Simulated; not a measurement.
# Te8Nb4Rh4, PBE: a self-consistent calculation at fixed positions

Program: an electronic-structure code (development build), plane waves with its own PAW datasets. The cell is a known structure type with other elements put in, then strained and with its atoms displaced. It was generated, and needn't be a real material.

## Input

Lengths are in Å, energies in eV and positions fractional. Keys for the starting density, mixing and convergence are left out.

```yaml
crystal:
  lattice:
    - [8.098644, -0.079365, -0.038918]
    - [-0.061242, 6.210695, 0.036169]
    - [-3.629418, 0.075246, 6.988702]
  atoms:
    - { symbol: Te, position: [0.173422, 0.754915, 0.084905] }
    - { symbol: Te, position: [0.811033, 0.259235, 0.403202] }
    - { symbol: Te, position: [0.828709, 0.248844, 0.914622] }
    - { symbol: Te, position: [0.177847, 0.756066, 0.575625] }
    - { symbol: Te, position: [0.735837, 0.735198, 0.613253] }
    - { symbol: Te, position: [0.276687, 0.261298, 0.873255] }
    - { symbol: Te, position: [0.274189, 0.263971, 0.375084] }
    - { symbol: Te, position: [0.725628, 0.782495, 0.141078] }
    - { symbol: Nb, position: [0.500007, 0.500371, 0.197148] }
    - { symbol: Nb, position: [0.510009, 0.003586, 0.304956] }
    - { symbol: Nb, position: [0.514155, 0.514635, 0.807418] }
    - { symbol: Nb, position: [0.488521, 0.015989, 0.708396] }
    - { symbol: Rh, position: [0.386466, 0.644851, 0.448108] }
    - { symbol: Rh, position: [0.598629, 0.160424, 0.047166] }
    - { symbol: Rh, position: [0.617726, 0.35736, 0.557344] }
    - { symbol: Rh, position: [0.386775, 0.846287, 0.945354] }
kpoints:
  mp_grid: { grid: [3, 3, 3], shift: [0.0, 0.5, 0.5] }
magnetization:
  spin_polarized: false
scf:
  occupations: { method: fermi_dirac }
  lower_state_search: "off"
hamiltonian:
  pseudopotentials: { kind: paw }
  xc: pbe
basis:
  ecutwfc: 420
```

## Result

- Free energy: -99663.7143 eV per cell, -6228.9821 eV per atom (its zero depends on the PAW datasets)
- Energy extrapolated to zero smearing: -99663.5365 eV per cell
- Valence electrons: 248
- k-points at the start of the run: 14
- Spin: not polarised

Electrons near each atom are the smooth valence density's integral over a sphere (radii in Å: Te 1.40, Nb 1.40, Rh 1.40). The spheres may overlap, only waves up to 11 Å⁻¹ are summed, and the values aren't ionic charges.

| Atom | Electrons |
|---|---|
| Te 1 | 14.26 |
| Te 2 | 14.38 |
| Te 3 | 14.26 |
| Te 4 | 14.31 |
| Te 5 | 14.29 |
| Te 6 | 14.38 |
| Te 7 | 14.34 |
| Te 8 | 14.38 |
| Nb 9 | 11.59 |
| Nb 10 | 11.55 |
| Nb 11 | 11.51 |
| Nb 12 | 11.52 |
| Rh 13 | 16.94 |
| Rh 14 | 17.10 |
| Rh 15 | 16.99 |
| Rh 16 | 16.93 |

Long-wave Fourier components of the smooth valence density, as its integral over the cell times exp(-iG·r), in electrons:

| h k l | d, Å | Re | Im |
|---|---|---|---|
| 1 0 0 | 7.169 | -76.2 | 0.54 |
| 0 0 1 | 6.971 | -0.57 | -1.85 |
| 1 0 -1 | 6.832 | -3.12 | -1.93 |
| 0 1 0 | 6.210 | -2.49 | -0.78 |
| 1 -1 0 | 4.722 | -23.6 | -2.72 |
| 1 1 0 | 4.666 | 25.6 | 2.42 |
| 0 1 1 | 4.663 | 22.9 | -4.07 |
| 1 -1 -1 | 4.648 | -23.6 | 2.99 |
| 0 1 -1 | 4.611 | 20.1 | -0.89 |
| 1 1 -1 | 4.544 | -21.4 | 0.97 |
| 1 0 1 | 4.129 | 0.57 | -1.75 |
| 2 0 -1 | 4.043 | 10.3 | -0.90 |
| 1 0 -2 | 3.936 | -21.7 | -1.30 |
| 2 0 0 | 3.584 | -27.0 | -0.06 |

This state isn't known to be the ground state.
